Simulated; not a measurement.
# Cr2O4, PBE with spin-orbit coupling: a self-consistent calculation at fixed positions

Program: an electronic-structure code (development build), plane waves with its own PAW datasets. The cell is a known structure type with other elements put in, at an estimated volume. It was generated, and needn't be a real material.

## Input

Lengths are in Å, energies in eV and positions fractional. Keys for the starting density, mixing and convergence are left out.

```yaml
crystal:
  lattice:
    - [4.169504, 0.0, 0.0]
    - [0.0, 4.169504, 0.0]
    - [0.0, 0.0, 2.806247]
  atoms:
    - { symbol: Cr, position: [0.0, 0.0, 0.0], spin: 3, spin_axis: [0.0, 0.0, 1.0] }
    - { symbol: Cr, position: [0.5, 0.5, 0.5], spin: 3, spin_axis: [0.0, 0.0, 1.0] }
    - { symbol: O, position: [0.3053, 0.3053, 0.0] }
    - { symbol: O, position: [0.1947, 0.8053, 0.5] }
    - { symbol: O, position: [0.6947, 0.6947, 0.0] }
    - { symbol: O, position: [0.8053, 0.1947, 0.5] }
kpoints:
  mp_grid: { grid: [4, 4, 6], shift: [0.0, 0.0, 0.0] }
magnetization:
  noncollinear: true
  spin_orbit: true
scf:
  occupations: { method: cold, width: 0.0488 }
hamiltonian:
  pseudopotentials: { kind: paw_fr }
  xc: pbe
basis:
  ecutwfc: 420
```

## Result

- Free energy: -9025.6208 eV per cell, -1504.2701 eV per atom (its zero depends on the PAW datasets)
- Energy extrapolated to zero smearing: -9025.6208 eV per cell
- Valence electrons: 52
- k-points at the start of the run: 24
- Spin: spinor wavefunctions
- Total spin moment of the cell: about (0.0, 0.0, 4.0) μB

Electrons near each atom are the smooth valence density's integral over a sphere (radii in Å: Cr 1.40, O 0.95). The spheres may overlap, only waves up to 11 Å⁻¹ are summed, and the values aren't ionic charges. The spin moments are the program's own, under a smooth weight round each atom that overlaps its neighbours', so an atom can show some of a neighbour's spin and they needn't add up to the total.

| Atom | Electrons | Spin moment (x, y, z), μB |
|---|---|---|
| Cr 1 | 15.99 | 0.00, 0.00, 1.83 |
| Cr 2 | 15.99 | 0.00, 0.00, 1.83 |
| O 3 | 5.90 | 0.00, 0.00, 0.47 |
| O 4 | 5.90 | 0.00, 0.00, 0.47 |
| O 5 | 5.90 | 0.00, 0.00, 0.47 |
| O 6 | 5.90 | 0.00, 0.00, 0.47 |

Long-wave Fourier components of the smooth valence density, as its integral over the cell times exp(-iG·r), in electrons:

| h k l | d, Å | Re | Im |
|---|---|---|---|
| 1 1 0 | 2.948 | 20.3 | 0.00 |
| 1 -1 0 | 2.948 | 20.3 | 0.00 |
| 0 1 1 | 2.328 | 10.3 | 0.00 |
| 0 1 -1 | 2.328 | 10.3 | 0.00 |
| 1 0 1 | 2.328 | 10.3 | 0.00 |
| 1 0 -1 | 2.328 | 10.3 | 0.00 |
| 0 2 0 | 2.085 | 3.91 | 0.00 |
| 2 0 0 | 2.085 | 3.91 | 0.00 |
| 1 1 1 | 2.033 | -11.0 | 0.00 |
| 1 1 -1 | 2.033 | -11.0 | 0.00 |
| 1 -1 1 | 2.033 | 11.0 | 0.00 |
| 1 -1 -1 | 2.033 | 11.0 | 0.00 |
| 1 2 0 | 1.865 | 6.70 | 0.00 |
| 1 -2 0 | 1.865 | -6.70 | 0.00 |

This state isn't known to be the ground state.
